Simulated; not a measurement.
# HgNa4As2, r2SCAN: a self-consistent calculation at fixed positions

Program: an electronic-structure code (development build), plane waves with its own PAW datasets. The cell is a known structure type with other elements put in, then strained and with its atoms displaced. It was generated, and needn't be a real material.

## Input

Lengths are in Å, energies in eV and positions fractional. Keys for the starting density, mixing and convergence are left out.

```yaml
crystal:
  lattice:
    - [2.712257, 4.948811, -0.037097]
    - [-2.710532, 4.947815, 0.004698]
    - [-2.77728, 1.61932, 9.265123]
  atoms:
    - { symbol: Hg, position: [0.052909, 0.930596, 0.029813] }
    - { symbol: Na, position: [0.409134, 0.15616, 0.193886] }
    - { symbol: Na, position: [0.565692, 0.882644, 0.830633] }
    - { symbol: As, position: [0.137044, 0.77298, 0.287829] }
    - { symbol: As, position: [0.963925, 0.178378, 0.69459] }
    - { symbol: Na, position: [0.253566, 0.619707, 0.621288] }
    - { symbol: Na, position: [0.832144, 0.426376, 0.387243] }
kpoints:
  mp_grid: { grid: [4, 4, 2], shift: [0.5, 0.5, 0.5] }
magnetization:
  spin_polarized: false
scf:
  occupations: { method: fermi_dirac }
  lower_state_search: "off"
hamiltonian:
  pseudopotentials: { kind: paw }
  xc: r2scan
basis:
  ecutwfc: 500
```

## Result

- Free energy: -29513.3907 eV per cell, -4216.1987 eV per atom (its zero depends on the PAW datasets)
- Energy extrapolated to zero smearing: -29513.3876 eV per cell
- Valence electrons: 86
- k-points at the start of the run: 16
- Spin: not polarised

Electrons near each atom are the smooth valence density's integral over a sphere (radii in Å: Hg 1.40, Na 1.40, As 1.40). The spheres may overlap, only waves up to 11 Å⁻¹ are summed, and the values aren't ionic charges.

| Atom | Electrons |
|---|---|
| Hg 1 | 18.60 |
| Na 2 | 8.15 |
| Na 3 | 8.16 |
| As 4 | 14.04 |
| As 5 | 13.84 |
| Na 6 | 8.19 |
| Na 7 | 8.18 |

Long-wave Fourier components of the smooth valence density, as its integral over the cell times exp(-iG·r), in electrons:

| h k l | d, Å | Re | Im |
|---|---|---|---|
| 0 0 1 | 9.249 | 4.61 | -4.06 |
| 1 1 0 | 4.877 | 26.0 | -3.01 |
| 0 1 1 | 4.694 | 33.5 | 9.06 |
| 1 0 0 | 4.675 | 26.2 | -14.1 |
| 1 1 1 | 4.651 | 13.7 | 3.35 |
| 0 0 2 | 4.624 | -14.5 | -6.84 |
| 1 0 -1 | 4.521 | 10.4 | -1.48 |
| 0 1 0 | 4.484 | 19.2 | 8.42 |
| 1 1 -1 | 4.041 | -10.8 | 6.39 |
| 0 1 2 | 3.940 | -9.62 | -1.27 |
| 1 0 1 | 3.893 | -8.80 | -4.92 |
| 1 1 2 | 3.681 | 16.0 | -11.3 |
| 1 0 -2 | 3.640 | 20.4 | 10.1 |
| 0 1 -1 | 3.593 | 16.7 | 3.83 |

This state isn't known to be the ground state.
